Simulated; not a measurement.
# W4F12, PBE: a self-consistent calculation at fixed positions

Program: an electronic-structure code (development build), plane waves with its own PAW datasets. The cell is a slab in vacuum. It was generated, and needn't be a real material.

## Input

Lengths are in Å, energies in eV and positions fractional. Keys for the starting density, mixing and convergence are left out.

```yaml
crystal:
  lattice:
    - [5.17549, 0.0, 0.0]
    - [2.586057, 6.096814, 0.0]
    - [0.0, 0.0, 13.817874]
  atoms:
    - { symbol: W, position: [0.427795, 0.072712, 0.196307] }
    - { symbol: W, position: [0.264073, 0.514737, 0.4101] }
    - { symbol: W, position: [0.211055, 0.603996, 0.126759] }
    - { symbol: W, position: [0.977155, 0.094598, 0.36361] }
    - { symbol: F, position: [0.616754, 0.275149, 0.056073] }
    - { symbol: F, position: [0.325974, 0.792235, 0.310002] }
    - { symbol: F, position: [0.849226, 0.887327, 0.019425] }
    - { symbol: F, position: [0.6621, 0.370937, 0.247822] }
    - { symbol: F, position: [0.990367, 0.002779, 0.169092] }
    - { symbol: F, position: [0.767141, 0.475001, 0.381177] }
    - { symbol: F, position: [0.324899, 0.893105, 0.034618] }
    - { symbol: F, position: [0.03165, 0.391475, 0.256976] }
    - { symbol: F, position: [0.137969, 0.300856, 0.069699] }
    - { symbol: F, position: [0.924145, 0.738563, 0.292718] }
    - { symbol: F, position: [0.648767, 0.672047, 0.159644] }
    - { symbol: F, position: [0.489285, 0.115689, 0.375398] }
kpoints:
  mp_grid: { grid: [4, 3, 1], shift: [0.0, 0.0, 0.0] }
magnetization:
  spin_polarized: false
scf:
  occupations: { method: fermi_dirac }
  lower_state_search: "off"
hamiltonian:
  pseudopotentials: { kind: paw }
  xc: pbe
basis:
  ecutwfc: 420
```

## Result

- Free energy: -51207.8076 eV per cell, -3200.4880 eV per atom (its zero depends on the PAW datasets)
- Energy extrapolated to zero smearing: -51207.4069 eV per cell
- Valence electrons: 140
- k-points at the start of the run: 7
- Spin: not polarised

Electrons near each atom are the smooth valence density's integral over a sphere (radii in Å: W 1.40, F 0.96). The spheres may overlap, only waves up to 11 Å⁻¹ are summed, and the values aren't ionic charges.

| Atom | Electrons |
|---|---|
| W 1 | 11.42 |
| W 2 | 11.61 |
| W 3 | 11.33 |
| W 4 | 11.65 |
| F 5 | 6.49 |
| F 6 | 6.62 |
| F 7 | 6.47 |
| F 8 | 6.58 |
| F 9 | 6.57 |
| F 10 | 6.60 |
| F 11 | 6.49 |
| F 12 | 6.59 |
| F 13 | 6.53 |
| F 14 | 6.60 |
| F 15 | 6.57 |
| F 16 | 6.60 |

Long-wave Fourier components of the smooth valence density, as its integral over the cell times exp(-iG·r), in electrons:

| h k l | d, Å | Re | Im |
|---|---|---|---|
| 0 0 1 | 13.818 | 12.9 | -95.5 |
| 0 0 2 | 6.909 | -13.8 | -0.35 |
| 0 1 0 | 6.097 | 0.03 | -3.51 |
| 0 1 1 | 5.578 | 6.93 | 7.27 |
| 0 1 -1 | 5.578 | 13.2 | 3.82 |
| 1 0 0 | 4.765 | 5.45 | -11.2 |
| 1 1 0 | 4.764 | 5.62 | 5.48 |
| 0 0 3 | 4.606 | 16.4 | -24.9 |
| 0 1 2 | 4.571 | 5.79 | -3.26 |
| 0 1 -2 | 4.571 | -3.88 | 3.02 |
| 1 0 1 | 4.504 | -8.71 | -5.40 |
| 1 0 -1 | 4.504 | 3.35 | 3.01 |
| 1 1 1 | 4.503 | -4.35 | -0.53 |
| 1 1 -1 | 4.503 | -2.52 | 4.15 |

This state isn't known to be the ground state.
